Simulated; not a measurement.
# La2Si4Al2, a composed functional +U: a self-consistent calculation at fixed positions

Program: an electronic-structure code (development build), plane waves with its own PAW datasets. The cell matches entry 7222181 of the Crystallography Open Database, at 0.973 times its volume per atom.

## Input

Lengths are in Å, energies in eV and positions fractional. Keys for the starting density, mixing and convergence are left out.

```yaml
crystal:
  lattice:
    - [2.078719, 3.600444, 0.0]
    - [-2.078719, 3.600444, 0.0]
    - [0.0, 0.0, 11.33189]
  atoms:
    - { symbol: La, position: [0.0, 0.0, 0.1867] }
    - { symbol: La, position: [0.0, 0.0, 0.8133] }
    - { symbol: Si, position: [0.3333, 0.3334, 0.9935] }
    - { symbol: Si, position: [0.6667, 0.6666, 0.0065] }
    - { symbol: Si, position: [0.3333, 0.3334, 0.3593] }
    - { symbol: Si, position: [0.6667, 0.6666, 0.6407] }
    - { symbol: Al, position: [0.3333, 0.3334, 0.583] }
    - { symbol: Al, position: [0.6667, 0.6666, 0.417] }
kpoints:
  mp_grid: { grid: [5, 5, 2], shift: [0.0, 0.0, 0.5] }
magnetization:
  spin_polarized: false
scf:
  occupations: { method: fermi_dirac, width: 0.0234 }
  lower_state_search: "off"
hamiltonian:
  pseudopotentials: { kind: paw }
  xc:
    exchange: { pbe: { weight: 1.0, kappa: 0.954, mu: 0.1996 } }
    correlation: pbe
  hubbard:
    projectors: all-electron-ortho-atomic
    sites: [{ species: La, l: d, u_eff: 4.9 }]
basis:
  ecutwfc: 420
```

## Result

- Free energy: -16064.8897 eV per cell, -2008.1112 eV per atom (its zero depends on the PAW datasets)
- Energy extrapolated to zero smearing: -16064.8853 eV per cell
- Valence electrons: 44
- k-points at the start of the run: 15
- Spin: not polarised

Electrons near each atom are the smooth valence density's integral over a sphere (radii in Å: La 1.40, Si 1.40, Al 1.40). The spheres may overlap, only waves up to 11 Å⁻¹ are summed, and the values aren't ionic charges.

| Atom | Electrons |
|---|---|
| La 1 | 8.19 |
| La 2 | 8.19 |
| Si 3 | 3.60 |
| Si 4 | 3.60 |
| Si 5 | 3.59 |
| Si 6 | 3.59 |
| Al 7 | 2.23 |
| Al 8 | 2.23 |

Eigenvalues of the Hubbard occupation matrices (for one spin):

- La 1 5d: 0.15 0.17 0.17 0.23 0.23
- La 2 5d: 0.15 0.17 0.17 0.23 0.23

Long-wave Fourier components of the smooth valence density, as its integral over the cell times exp(-iG·r), in electrons:

| h k l | d, Å | Re | Im |
|---|---|---|---|
| 0 0 1 | 11.332 | 5.82 | 0.00 |
| 0 0 2 | 5.666 | -4.53 | 0.00 |
| 0 0 3 | 3.777 | -3.37 | 0.00 |
| 0 1 0 | 3.600 | 6.02 | 0.00 |
| 1 0 0 | 3.600 | 6.03 | 0.00 |
| 1 1 0 | 3.600 | 6.03 | 0.00 |
| 0 1 1 | 3.431 | 2.61 | 0.00 |
| 0 1 -1 | 3.431 | 5.24 | 0.00 |
| 1 0 1 | 3.431 | 2.61 | 0.00 |
| 1 0 -1 | 3.431 | 5.24 | 0.00 |
| 1 1 1 | 3.431 | 5.24 | 0.00 |
| 1 1 -1 | 3.431 | 2.61 | 0.00 |
| 0 1 2 | 3.039 | -5.43 | 0.00 |
| 0 1 -2 | 3.039 | -8.24 | 0.00 |

This state isn't known to be the ground state.
